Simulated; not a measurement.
# K2OsCl6, PBE: a self-consistent calculation at fixed positions

Program: an electronic-structure code (development build), plane waves with its own PAW datasets. The cell matches entry 1011311 of the Crystallography Open Database, at 0.985 times its volume per atom.

## Input

Lengths are in Å, energies in eV and positions fractional. Keys for the starting density, mixing and convergence are left out.

```yaml
crystal:
  lattice:
    - [0.0, 4.839235, 4.839235]
    - [4.839235, 0.0, 4.839235]
    - [4.839235, 4.839235, 0.0]
  atoms:
    - { symbol: K, position: [0.25, 0.25, 0.25] }
    - { symbol: K, position: [0.75, 0.75, 0.75] }
    - { symbol: Os, position: [0.0, 0.0, 0.0] }
    - { symbol: Cl, position: [0.757, 0.243, 0.243] }
    - { symbol: Cl, position: [0.243, 0.757, 0.243] }
    - { symbol: Cl, position: [0.243, 0.757, 0.757] }
    - { symbol: Cl, position: [0.757, 0.243, 0.757] }
    - { symbol: Cl, position: [0.243, 0.243, 0.757] }
    - { symbol: Cl, position: [0.757, 0.757, 0.243] }
kpoints:
  mp_grid: { grid: [3, 3, 3], shift: [0.0, 0.0, 0.0] }
magnetization:
  spin_polarized: false
scf:
  occupations: { method: fermi_dirac }
  lower_state_search: "off"
hamiltonian:
  pseudopotentials: { kind: paw }
  xc: pbe
basis:
  ecutwfc: 420
```

## Result

- Free energy: -20947.4214 eV per cell, -2327.4913 eV per atom (its zero depends on the PAW datasets)
- Energy extrapolated to zero smearing: -20947.2874 eV per cell
- Valence electrons: 76
- k-points at the start of the run: 4
- Spin: not polarised

Electrons near each atom are the smooth valence density's integral over a sphere (radii in Å: K 1.40, Os 1.40, Cl 1.28). The spheres may overlap, only waves up to 11 Å⁻¹ are summed, and the values aren't ionic charges.

| Atom | Electrons |
|---|---|
| K 1 | 7.80 |
| K 2 | 7.80 |
| Os 3 | 14.85 |
| Cl 4 | 6.25 |
| Cl 5 | 6.25 |
| Cl 6 | 6.25 |
| Cl 7 | 6.25 |
| Cl 8 | 6.25 |
| Cl 9 | 6.25 |

Long-wave Fourier components of the smooth valence density, as its integral over the cell times exp(-iG·r), in electrons:

| h k l | d, Å | Re | Im |
|---|---|---|---|
| 1 1 1 | 5.588 | 14.8 | 0.00 |
| 0 0 1 | 5.588 | 14.8 | 0.00 |
| 0 1 0 | 5.588 | 14.8 | 0.00 |
| 1 0 0 | 5.588 | 14.8 | 0.00 |
| 0 1 1 | 4.839 | 9.59 | 0.00 |
| 1 0 1 | 4.839 | 9.59 | 0.00 |
| 1 1 0 | 4.839 | 9.59 | 0.00 |
| 1 2 1 | 3.422 | 13.0 | 0.00 |
| 2 1 1 | 3.422 | 13.0 | 0.00 |
| 0 1 -1 | 3.422 | 13.0 | 0.00 |
| 1 0 -1 | 3.422 | 13.0 | 0.00 |
| 1 1 2 | 3.422 | 13.0 | 0.00 |
| 1 -1 0 | 3.422 | 13.0 | 0.00 |
| 1 2 2 | 2.918 | 8.43 | 0.00 |

This state isn't known to be the ground state.
